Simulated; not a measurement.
# Pt2Sn2Hf2, a composed functional: a self-consistent calculation at fixed positions

Program: an electronic-structure code (development build), plane waves with its own PAW datasets. The cell is a known structure type with other elements put in, at an estimated volume, with no exact symmetry. It was generated, and needn't be a real material.

## Input

Lengths are in Å, energies in eV and positions fractional. Keys for the starting density, mixing and convergence are left out.

```yaml
crystal:
  lattice:
    - [-3.14367375, 0.04304596, 3.04004208]
    - [3.34789117, -0.13667887, 3.2442595]
    - [-0.17972483, 6.44850885, -0.09363292]
  atoms:
    - { symbol: Pt, position: [0.018104, 0.988784, 0.496784] }
    - { symbol: Pt, position: [0.486546, 0.492559, 0.00089] }
    - { symbol: Sn, position: [0.00952, 0.987411, 0.00453] }
    - { symbol: Sn, position: [0.494485, 0.490917, 0.503233] }
    - { symbol: Hf, position: [0.964719, 0.504981, 0.225189] }
    - { symbol: Hf, position: [0.478232, 0.995035, 0.745284] }
kpoints:
  mp_grid: { grid: [4, 4, 3], shift: [0.0, 0.0, 0.0] }
magnetization:
  spin_polarized: false
scf:
  occupations: { method: tetrahedron }
  lower_state_search: "off"
hamiltonian:
  pseudopotentials: { kind: paw }
  xc: { exchange: r2scan, correlation: pbesol }
basis:
  ecutwfc: 500
```

## Result

- Free energy: -68687.2013 eV per cell, -11447.8669 eV per atom (its zero depends on the PAW datasets)
- Valence electrons: 116
- k-points at the start of the run: 26
- Spin: not polarised

Electrons near each atom are the smooth valence density's integral over a sphere (radii in Å: Pt 1.40, Sn 1.40, Hf 1.40). The spheres may overlap, only waves up to 11 Å⁻¹ are summed, and the values aren't ionic charges.

| Atom | Electrons |
|---|---|
| Pt 1 | 17.03 |
| Pt 2 | 17.11 |
| Sn 3 | 12.53 |
| Sn 4 | 12.43 |
| Hf 5 | 24.21 |
| Hf 6 | 24.17 |

Long-wave Fourier components of the smooth valence density, as the integral over the cell of the density times exp(-iG·r), in electrons:

| h k l | d, Å | Re | Im |
|---|---|---|---|
| 0 0 1 | 6.439 | 2.94 | -0.24 |
| 0 1 0 | 4.653 | -0.03 | 1.93 |
| 1 0 0 | 4.370 | -0.37 | -2.03 |
| 0 1 -1 | 3.881 | -10.5 | -39.2 |
| 0 1 1 | 3.671 | -10.1 | 37.9 |
| 1 0 1 | 3.647 | 4.02 | -37.6 |
| 1 0 -1 | 3.587 | -9.62 | 39.0 |
| 1 -1 0 | 3.237 | 4.55 | -9.67 |
| 0 0 2 | 3.220 | 5.00 | -7.23 |
| 1 1 0 | 3.136 | 4.29 | -4.49 |
| 1 -1 1 | 2.957 | -4.47 | -0.15 |
| 1 1 -1 | 2.850 | -1.79 | 1.43 |
| 1 -1 -1 | 2.831 | 0.52 | 1.72 |
| 1 1 1 | 2.791 | -2.39 | 0.25 |

This state isn't known to be the ground state.
